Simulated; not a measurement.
# Hg2Pr, a composed functional: a self-consistent calculation at fixed positions

Program: an electronic-structure code (development build), plane waves with its own PAW datasets. The cell is a known structure type with other elements put in, at an estimated volume. It was generated, and needn't be a real material.

## Input

Lengths are in Å, energies in eV and positions fractional. Keys for the starting density, mixing and convergence are left out.

```yaml
crystal:
  lattice:
    - [4.620608, 0.0, 0.0]
    - [-2.310304, 4.001565, 0.0]
    - [0.0, 0.0, 4.627085]
  atoms:
    - { symbol: Hg, position: [0.3333, 0.6667, 0.5] }
    - { symbol: Hg, position: [0.6666, 0.3333, 0.5] }
    - { symbol: Pr, position: [0.0, 0.0, 0.0] }
kpoints:
  mp_grid: { grid: [5, 5, 4], shift: [0.0, 0.0, 0.5] }
magnetization:
  spin_polarized: false
scf:
  occupations: { method: fermi_dirac }
  lower_state_search: "off"
hamiltonian:
  pseudopotentials: { kind: paw }
  xc:
    exchange: { pbe: { weight: 1.0, kappa: 0.902, mu: 0.1365 } }
    correlation: { pbe: { weight: 1.0, beta: 0.0687 } }
basis:
  ecutwfc: 420
```

## Result

- Free energy: -34193.9050 eV per cell, -11397.9683 eV per atom (its zero depends on the PAW datasets)
- Energy extrapolated to zero smearing: -34193.6169 eV per cell
- Valence electrons: 53
- k-points at the start of the run: 18
- Spin: not polarised

Electrons near each atom are the smooth valence density's integral over a sphere (radii in Å: Hg 1.40, Pr 1.40). The spheres may overlap, only waves up to 11 Å⁻¹ are summed, and the values aren't ionic charges.

| Atom | Electrons |
|---|---|
| Hg 1 | 18.74 |
| Hg 2 | 18.74 |
| Pr 3 | 10.26 |

Long-wave Fourier components of the smooth valence density, as its integral over the cell times exp(-iG·r), in electrons:

| h k l | d, Å | Re | Im |
|---|---|---|---|
| 0 0 1 | 4.627 | -23.7 | 0.00 |
| 0 1 0 | 4.002 | -7.45 | 0.00 |
| 1 0 0 | 4.002 | -7.45 | 0.00 |
| 1 -1 0 | 4.002 | -7.45 | 0.00 |
| 0 1 1 | 3.027 | 18.2 | 0.00 |
| 0 1 -1 | 3.027 | 18.2 | 0.00 |
| 1 0 1 | 3.027 | 18.2 | 0.00 |
| 1 0 -1 | 3.027 | 18.2 | 0.00 |
| 1 -1 1 | 3.027 | 18.2 | 0.00 |
| 1 -1 -1 | 3.027 | 18.2 | 0.00 |
| 0 0 2 | 2.313 | 22.6 | 0.00 |
| 1 1 0 | 2.310 | 22.5 | 0.01 |
| 1 -2 0 | 2.310 | 22.5 | 0.01 |
| 2 -1 0 | 2.310 | 22.5 | 0.01 |

This state isn't known to be the ground state.
